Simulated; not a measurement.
# O9V3Sm3, PBE: a self-consistent calculation at fixed positions

Program: an electronic-structure code (development build), plane waves with its own PAW datasets. The cell is a slab in vacuum. It was generated, and needn't be a real material.

## Input

Lengths are in Å, energies in eV and positions fractional. Keys for the starting density, mixing and convergence are left out.

```yaml
crystal:
  lattice:
    - [5.409565, 0.0, 0.0]
    - [-0.046123, -3.793074, 0.0]
    - [0.0, 0.0, 18.893103]
  atoms:
    - { symbol: O, position: [0.372595, 0.001832, 0.03268] }
    - { symbol: O, position: [0.879177, 0.00761, 0.178677] }
    - { symbol: O, position: [0.362996, 0.989804, 0.315242] }
    - { symbol: O, position: [0.624161, 0.488389, 0.102459] }
    - { symbol: O, position: [0.126773, 0.493746, 0.256078] }
    - { symbol: O, position: [0.610739, 0.500764, 0.395255] }
    - { symbol: O, position: [0.119222, 0.509866, 0.10761] }
    - { symbol: O, position: [0.624794, 0.490153, 0.24681] }
    - { symbol: O, position: [0.125801, 0.501083, 0.39142] }
    - { symbol: V, position: [0.386347, 0.524633, 0.037625] }
    - { symbol: V, position: [0.871592, 0.496847, 0.183326] }
    - { symbol: V, position: [0.374152, 0.509755, 0.325156] }
    - { symbol: Sm, position: [0.873129, 0.990681, 0.033859] }
    - { symbol: Sm, position: [0.37119, 0.011205, 0.174948] }
    - { symbol: Sm, position: [0.87451, 0.033852, 0.315493] }
kpoints:
  mp_grid: { grid: [4, 5, 1], shift: [0.5, 0.5, 0.0] }
magnetization:
  spin_polarized: false
scf:
  occupations: { method: fermi_dirac }
  lower_state_search: "off"
hamiltonian:
  pseudopotentials: { kind: paw }
  xc: pbe
basis:
  ecutwfc: 420
```

## Result

- Free energy: -38577.2990 eV per cell, -2571.8199 eV per atom (its zero depends on the PAW datasets)
- Energy extrapolated to zero smearing: -38576.1640 eV per cell
- Valence electrons: 141
- k-points at the start of the run: 10
- Spin: not polarised

Electrons near each atom are the smooth valence density's integral over a sphere (radii in Å: O 0.95, V 1.40, Sm 1.40). The spheres may overlap, only waves up to 11 Å⁻¹ are summed, and the values aren't ionic charges.

| Atom | Electrons |
|---|---|
| O 1 | 5.72 |
| O 2 | 5.77 |
| O 3 | 5.73 |
| O 4 | 5.75 |
| O 5 | 5.77 |
| O 6 | 5.50 |
| O 7 | 5.71 |
| O 8 | 5.78 |
| O 9 | 5.52 |
| V 10 | 13.34 |
| V 11 | 13.76 |
| V 12 | 13.87 |
| Sm 13 | 13.67 |
| Sm 14 | 13.67 |
| Sm 15 | 13.58 |

Long-wave Fourier components of the smooth valence density, as the integral over the cell of the density times exp(-iG·r), in electrons:

| h k l | d, Å | Re | Im |
|---|---|---|---|
| 0 0 1 | 18.893 | 33.8 | -96.4 |
| 0 0 2 | 9.447 | -17.9 | -14.4 |
| 0 0 3 | 6.298 | 24.2 | -13.3 |
| 1 0 0 | 5.409 | -3.13 | -2.87 |
| 1 0 1 | 5.200 | -1.88 | 1.04 |
| 1 0 -1 | 5.200 | 0.19 | 0.92 |
| 0 0 4 | 4.723 | -1.00 | -22.4 |
| 1 0 2 | 4.694 | -0.75 | -4.95 |
| 1 0 -2 | 4.694 | -8.96 | 0.18 |
| 1 0 3 | 4.103 | -10.9 | -2.97 |
| 1 0 -3 | 4.103 | -3.76 | -12.7 |
| 0 1 0 | 3.793 | -12.4 | -0.99 |
| 0 0 5 | 3.779 | 9.95 | 0.37 |
| 0 1 1 | 3.719 | 4.91 | 12.5 |

This state isn't known to be the ground state. Spin polarisation was switched off, and a magnetic state may lie much lower.
